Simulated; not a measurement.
# Cu2Br2Y2Si4, a composed functional: a self-consistent calculation at fixed positions

Program: an electronic-structure code (development build), plane waves with its own PAW datasets. The cell is a stack of two films. It was generated, and needn't be a real material.

## Input

Lengths are in Å, energies in eV and positions fractional. Keys for the starting density, mixing and convergence are left out.

```yaml
crystal:
  lattice:
    - [3.879653, 0.055265, -0.006331]
    - [1.987687, 3.336254, -0.011984]
    - [-0.025138, -0.040431, 14.991391]
  atoms:
    - { symbol: Cu, position: [0.00089, 0.124367, 0.073167] }
    - { symbol: Cu, position: [0.384581, 0.423805, 0.303541] }
    - { symbol: Br, position: [0.341578, 0.476384, 0.128428] }
    - { symbol: Br, position: [0.698632, 0.7619, 0.367469] }
    - { symbol: "Y", position: [0.894362, 0.913275, 0.54533] }
    - { symbol: "Y", position: [0.860677, 0.970175, 0.792536] }
    - { symbol: Si, position: [0.575011, 0.59072, 0.66091] }
    - { symbol: Si, position: [0.532343, 0.615626, 0.923013] }
    - { symbol: Si, position: [0.207151, 0.298819, 0.671418] }
    - { symbol: Si, position: [0.226747, 0.297957, 0.923142] }
kpoints:
  mp_grid: { grid: [5, 5, 2], shift: [0.5, 0.5, 0.5] }
magnetization:
  spin_polarized: false
scf:
  occupations: { method: fermi_dirac }
  lower_state_search: "off"
hamiltonian:
  pseudopotentials: { kind: paw }
  xc: { exchange: r2scan, correlation: pbe }
basis:
  ecutwfc: 500
```

## Result

- Free energy: -29122.9371 eV per cell, -2912.2937 eV per atom (its zero depends on the PAW datasets)
- Energy extrapolated to zero smearing: -29122.8584 eV per cell
- Valence electrons: 90
- k-points at the start of the run: 25
- Spin: not polarised

Electrons near each atom are the smooth valence density's integral over a sphere (radii in Å: Cu 1.40, Br 1.40, Y 1.40, Si 1.40). The spheres may overlap, only waves up to 11 Å⁻¹ are summed, and the values aren't ionic charges.

| Atom | Electrons |
|---|---|
| Cu 1 | 18.65 |
| Cu 2 | 18.46 |
| Br 3 | 6.31 |
| Br 4 | 6.27 |
| Y 5 | 9.02 |
| Y 6 | 9.11 |
| Si 7 | 4.12 |
| Si 8 | 3.86 |
| Si 9 | 4.11 |
| Si 10 | 3.90 |

Long-wave Fourier components of the smooth valence density, as its integral over the cell times exp(-iG·r), in electrons:

| h k l | d, Å | Re | Im |
|---|---|---|---|
| 0 0 1 | 14.991 | 6.32 | -12.5 |
| 0 0 2 | 7.496 | -3.79 | -3.86 |
| 0 0 3 | 4.997 | 12.7 | -8.36 |
| 0 0 4 | 3.748 | -5.75 | -36.7 |
| 1 1 0 | 3.389 | 18.1 | 14.4 |
| 1 1 -1 | 3.309 | 4.44 | -9.74 |
| 0 1 0 | 3.308 | 1.76 | -11.8 |
| 1 0 0 | 3.305 | 7.17 | -3.55 |
| 1 1 1 | 3.301 | 14.7 | -21.8 |
| 0 1 -1 | 3.233 | 18.4 | -27.2 |
| 1 0 -1 | 3.227 | 26.1 | -13.1 |
| 1 0 1 | 3.227 | -0.42 | 5.98 |
| 0 1 1 | 3.226 | -2.28 | 2.38 |
| 1 1 -2 | 3.094 | 15.2 | -8.29 |

This state isn't known to be the ground state.
